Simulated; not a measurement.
# Ba4Ge20Ga, PBE: a self-consistent calculation at fixed positions

Program: an electronic-structure code (development build), plane waves with its own PAW datasets. The cell is a crystal's, with a point defect. It was generated, and needn't be a real material.

## Input

Lengths are in Å, energies in eV and positions fractional. Keys for the starting density, mixing and convergence are left out.

```yaml
crystal:
  lattice:
    - [-0.26359, 9.74721, 0.264771]
    - [8.52738, -0.225629, -0.093977]
    - [4.275074, 2.137611, -6.729221]
  atoms:
    - { symbol: Ba, position: [0.004835, 0.788931, 0.423945] }
    - { symbol: Ba, position: [0.502163, 0.782912, 0.438271] }
    - { symbol: Ba, position: [0.482063, 0.222028, 0.571059] }
    - { symbol: Ba, position: [0.97988, 0.214022, 0.58014] }
    - { symbol: Ge, position: [0.131256, 0.04441, 0.927481] }
    - { symbol: Ge, position: [0.647097, 0.019379, 0.927377] }
    - { symbol: Ge, position: [0.352602, 0.96334, 0.082686] }
    - { symbol: Ge, position: [0.852662, 0.964603, 0.081252] }
    - { symbol: Ge, position: [0.399777, 0.722062, 0.890687] }
    - { symbol: Ge, position: [0.905181, 0.72789, 0.873728] }
    - { symbol: Ge, position: [0.403672, 0.411111, 0.876627] }
    - { symbol: Ge, position: [0.90139, 0.408192, 0.876253] }
    - { symbol: Ge, position: [0.103269, 0.593046, 0.128265] }
    - { symbol: Ge, position: [0.602761, 0.609029, 0.103839] }
    - { symbol: Ge, position: [0.088453, 0.275143, 0.116011] }
    - { symbol: Ge, position: [0.600477, 0.281941, 0.113768] }
    - { symbol: Ge, position: [0.177592, 0.399753, 0.734115] }
    - { symbol: Ge, position: [0.684286, 0.405377, 0.750385] }
    - { symbol: Ge, position: [0.184792, 0.848539, 0.74749] }
    - { symbol: Ge, position: [0.698126, 0.867341, 0.737629] }
    - { symbol: Ge, position: [0.320002, 0.147441, 0.249155] }
    - { symbol: Ge, position: [0.810749, 0.143954, 0.25486] }
    - { symbol: Ge, position: [0.312059, 0.584988, 0.26058] }
    - { symbol: Ge, position: [0.81113, 0.589683, 0.265298] }
    - { symbol: Ga, position: [0.903637, 0.451554, 0.093342] }
kpoints:
  mp_grid: { grid: [2, 3, 3], shift: [0.0, 0.5, 0.5] }
magnetization:
  spin_polarized: false
scf:
  occupations: { method: methfessel_paxton, width: 0.0228 }
  lower_state_search: "off"
hamiltonian:
  pseudopotentials: { kind: paw }
  xc: pbe
basis:
  ecutwfc: 420
```

## Result

- Free energy: -113479.4982 eV per cell, -4539.1799 eV per atom (its zero depends on the PAW datasets)
- Energy extrapolated to zero smearing: -113479.4982 eV per cell
- Valence electrons: 333
- k-points at the start of the run: 10
- Spin: not polarised

Electrons near each atom are the smooth valence density's integral over a sphere (radii in Å: Ba 1.40, Ge 1.40, Ga 1.40). The spheres may overlap, only waves up to 11 Å⁻¹ are summed, and the values aren't ionic charges.

| Atom | Electrons |
|---|---|
| Ba 1 | 7.42 |
| Ba 2 | 7.40 |
| Ba 3 | 7.38 |
| Ba 4 | 7.42 |
| Ge 5 | 12.95 |
| Ge 6 | 12.95 |
| Ge 7 | 12.90 |
| Ge 8 | 13.02 |
| Ge 9 | 12.90 |
| Ge 10 | 13.33 |
| Ge 11 | 12.91 |
| Ge 12 | 13.46 |
| Ge 13 | 13.08 |
| Ge 14 | 12.93 |
| Ge 15 | 13.03 |
| Ge 16 | 12.96 |
| Ge 17 | 12.91 |
| Ge 18 | 12.90 |
| Ge 19 | 12.87 |
| Ge 20 | 12.98 |
| Ge 21 | 12.93 |
| Ge 22 | 13.20 |
| Ge 23 | 12.92 |
| Ge 24 | 13.01 |
| Ga 25 | 13.49 |

Long-wave Fourier components of the smooth valence density, as the integral over the cell of the density times exp(-iG·r), in electrons:

| h k l | d, Å | Re | Im |
|---|---|---|---|
| 1 0 0 | 9.310 | 12.6 | 9.41 |
| 0 1 1 | 7.267 | -16.2 | 2.69 |
| 0 1 0 | 7.135 | -16.7 | -3.27 |
| 0 0 1 | 6.740 | 97.9 | -6.08 |
| 1 0 1 | 6.430 | 9.28 | 3.18 |
| 1 -1 0 | 6.318 | -9.57 | 0.74 |
| 1 1 1 | 6.059 | -8.72 | -6.20 |
| 1 -1 -1 | 5.447 | -5.22 | -9.20 |
| 1 1 0 | 5.177 | -5.91 | -7.43 |
| 1 0 -1 | 4.827 | 5.13 | 9.69 |
| 2 0 0 | 4.655 | -17.2 | 12.0 |
| 2 0 1 | 4.498 | 31.4 | 5.12 |
| 2 -1 0 | 4.322 | -3.43 | -4.59 |
| 0 2 1 | 4.258 | -47.4 | -1.68 |

This state isn't known to be the ground state.
